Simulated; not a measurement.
# V2Te2, PBE: a self-consistent calculation at fixed positions

Program: an electronic-structure code (development build), plane waves with its own PAW datasets. The cell is a known structure type with other elements put in, at an estimated volume. It was generated, and needn't be a real material.

## Input

Lengths are in Å, energies in eV and positions fractional. Keys for the starting density, mixing and convergence are left out.

```yaml
crystal:
  lattice:
    - [5.91691694, 2.95845847, 2.95845847]
    - [2.95845847, 5.91691694, 2.95845847]
    - [2.95845847, 2.95845847, 5.91691694]
  atoms:
    - { symbol: V, position: [0.0, 0.0, 0.0], spin: 3.0 }
    - { symbol: V, position: [0.5, 0.5, 0.5], spin: -3.0 }
    - { symbol: Te, position: [0.25, 0.25, 0.25] }
    - { symbol: Te, position: [0.75, 0.75, 0.75] }
kpoints:
  mp_grid: { grid: [5, 5, 5], shift: [0.5, 0.5, 0.5] }
magnetization:
  spin_polarized: true
scf:
  occupations: { method: fermi_dirac }
hamiltonian:
  pseudopotentials: { kind: paw }
  xc: pbe
basis:
  ecutwfc: 420
```

## Result

- Free energy: -19784.6210 eV per cell, -4946.1552 eV per atom (its zero depends on the PAW datasets)
- Energy extrapolated to zero smearing: -19784.5991 eV per cell
- Valence electrons: 58
- k-points at the start of the run: 19
- Spin: collinear
- Total spin moment of the cell: about 0.0 μB

Electrons near each atom are the smooth valence density's integral over a sphere (radii in Å: V 1.40, Te 1.40). The spheres may overlap, only waves up to 11 Å⁻¹ are summed, and the values aren't ionic charges. The spin moments are the program's own, from other spheres that don't overlap.

| Atom | Electrons | Spin moment, μB |
|---|---|---|
| V 1 | 11.74 | 2.71 |
| V 2 | 11.74 | -2.71 |
| Te 3 | 14.17 | 0.00 |
| Te 4 | 14.17 | 0.00 |

Long-wave Fourier components of the smooth valence density, as the integral over the cell of the density times exp(-iG·r), in electrons:

| h k l | d, Å | Re | Im |
|---|---|---|---|
| 0 1 1 | 3.416 | -2.77 | 0.00 |
| 1 0 1 | 3.416 | -2.77 | 0.00 |
| 1 1 0 | 3.416 | -2.77 | 0.00 |
| 2 2 2 | 3.416 | -2.71 | 0.00 |
| 1 2 1 | 2.958 | 35.0 | 0.00 |
| 1 1 2 | 2.958 | 35.0 | 0.00 |
| 2 1 1 | 2.958 | 35.0 | 0.00 |
| 0 1 -1 | 2.092 | 24.9 | 0.00 |
| 1 0 -1 | 2.092 | 24.9 | 0.00 |
| 1 -1 0 | 2.092 | 24.9 | 0.00 |
| 2 3 3 | 2.092 | 25.0 | 0.00 |
| 3 2 3 | 2.092 | 25.0 | 0.00 |
| 3 3 2 | 2.092 | 25.0 | 0.00 |
| 0 0 2 | 1.784 | -0.05 | 0.00 |

This state isn't known to be the ground state.
